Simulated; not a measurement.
# Zn2Rh2, r2SCAN with spin-orbit coupling: a self-consistent calculation at fixed positions

Program: an electronic-structure code (development build), plane waves with its own PAW datasets. The cell is a known structure type with other elements put in, at an estimated volume. It was generated, and needn't be a real material.

## Input

Lengths are in Å, energies in eV and positions fractional. Keys for the starting density, mixing and convergence are left out.

```yaml
crystal:
  lattice:
    - [4.091112, 0.0, 0.0]
    - [0.0, 4.091112, 0.0]
    - [0.0, 0.0, 3.338746]
  atoms:
    - { symbol: Zn, position: [0.0, 0.5, 0.5] }
    - { symbol: Zn, position: [0.5, 0.0, 0.5] }
    - { symbol: Rh, position: [0.0, 0.0, 0.0], spin: 1, spin_axis: [0.0, 0.0, 1.0] }
    - { symbol: Rh, position: [0.5, 0.5, 0.0], spin: 1, spin_axis: [0.0, 0.0, 1.0] }
kpoints:
  mp_grid: { grid: [5, 5, 5], shift: [0.0, 0.0, 0.5] }
magnetization:
  noncollinear: true
  spin_orbit: true
scf:
  occupations: { method: methfessel_paxton, width: 0.0383 }
hamiltonian:
  pseudopotentials: { kind: paw_fr }
  xc: r2scan
basis:
  ecutwfc: 500
```

## Result

- Free energy: -19465.1548 eV per cell, -4866.2887 eV per atom (its zero depends on the PAW datasets)
- Energy extrapolated to zero smearing: -19465.1548 eV per cell
- Valence electrons: 58
- k-points at the start of the run: 18
- Spin: spinor wavefunctions
- Total spin moment of the cell: about (0.0, 0.0, 0.0) μB

Electrons near each atom are the smooth valence density's integral over a sphere (radii in Å: Zn 1.40, Rh 1.40). The spheres may overlap, only waves up to 11 Å⁻¹ are summed, and the values aren't ionic charges. The spin moments are the program's own, under a smooth weight round each atom that overlaps its neighbours', so an atom can show some of a neighbour's spin and they needn't add up to the total.

| Atom | Electrons | Spin moment (x, y, z), μB |
|---|---|---|
| Zn 1 | 11.50 | 0.00, 0.00, 0.00 |
| Zn 2 | 11.50 | 0.00, 0.00, 0.00 |
| Rh 3 | 16.32 | 0.00, 0.00, 0.01 |
| Rh 4 | 16.32 | 0.00, 0.00, 0.01 |

Long-wave Fourier components of the smooth valence density, as the integral over the cell of the density times exp(-iG·r), in electrons:

| h k l | d, Å | Re | Im |
|---|---|---|---|
| 0 0 1 | 3.339 | 5.48 | 0.00 |
| 1 1 0 | 2.893 | 4.24 | 0.00 |
| 1 -1 0 | 2.893 | 4.24 | 0.00 |
| 1 1 1 | 2.186 | 28.9 | 0.00 |
| 1 1 -1 | 2.186 | 28.9 | 0.00 |
| 1 -1 1 | 2.186 | 28.9 | 0.00 |
| 1 -1 -1 | 2.186 | 28.9 | 0.00 |
| 0 2 0 | 2.046 | 26.8 | 0.00 |
| 2 0 0 | 2.046 | 26.8 | 0.00 |
| 0 2 1 | 1.744 | -0.77 | 0.00 |
| 0 2 -1 | 1.744 | -0.77 | 0.00 |
| 2 0 1 | 1.744 | -0.77 | 0.00 |
| 2 0 -1 | 1.744 | -0.77 | 0.00 |
| 0 0 2 | 1.669 | 20.5 | 0.00 |

This state isn't known to be the ground state.
